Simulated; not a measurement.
# ZnS, PBE: a self-consistent calculation at fixed positions

Program: an electronic-structure code (development build), plane waves with its own PAW datasets. The cell is a known structure type with other elements put in, at an estimated volume. It was generated, and needn't be a real material.

## Input

Lengths are in Å, energies in eV and positions fractional. Keys for the starting density, mixing and convergence are left out.

```yaml
crystal:
  lattice:
    - [0.0, 2.623147, 2.623147]
    - [2.623147, 0.0, 2.623147]
    - [2.623147, 2.623147, 0.0]
  atoms:
    - { symbol: Zn, position: [0.0, 0.0, 0.0] }
    - { symbol: S, position: [0.5, 0.5, 0.5] }
kpoints:
  mp_grid: { grid: [6, 6, 6], shift: [0.0, 0.0, 0.0] }
magnetization:
  spin_polarized: false
scf:
  occupations: { method: gaussian, width: 0.028 }
  lower_state_search: "off"
hamiltonian:
  pseudopotentials: { kind: paw }
  xc: pbe
basis:
  ecutwfc: 420
```

## Result

- Free energy: -4222.0333 eV per cell, -2111.0166 eV per atom (its zero depends on the PAW datasets)
- Energy extrapolated to zero smearing: -4222.0329 eV per cell
- Valence electrons: 18
- k-points at the start of the run: 16
- Spin: not polarised

Electrons near each atom are the smooth valence density's integral over a sphere (radii in Å: Zn 1.40, S 1.32). The spheres may overlap, only waves up to 11 Å⁻¹ are summed, and the values aren't ionic charges.

| Atom | Electrons |
|---|---|
| Zn 1 | 11.09 |
| S 2 | 5.30 |

Long-wave Fourier components of the smooth valence density, as its integral over the cell times exp(-iG·r), in electrons:

| h k l | d, Å | Re | Im |
|---|---|---|---|
| 0 0 1 | 3.029 | 5.74 | 0.00 |
| 0 1 0 | 3.029 | 5.74 | 0.00 |
| 1 0 0 | 3.029 | 5.74 | 0.00 |
| 1 1 1 | 3.029 | 5.74 | 0.00 |
| 0 1 1 | 2.623 | 9.75 | 0.00 |
| 1 0 1 | 2.623 | 9.75 | 0.00 |
| 1 1 0 | 2.623 | 9.75 | 0.00 |
| 1 2 1 | 1.855 | 6.54 | 0.00 |
| 2 1 1 | 1.855 | 6.54 | 0.00 |
| 0 1 -1 | 1.855 | 6.54 | 0.00 |
| 1 0 -1 | 1.855 | 6.54 | 0.00 |
| 1 1 2 | 1.855 | 6.54 | 0.00 |
| 1 -1 0 | 1.855 | 6.54 | 0.00 |
| 0 1 2 | 1.582 | 5.14 | 0.00 |

This state isn't known to be the ground state.
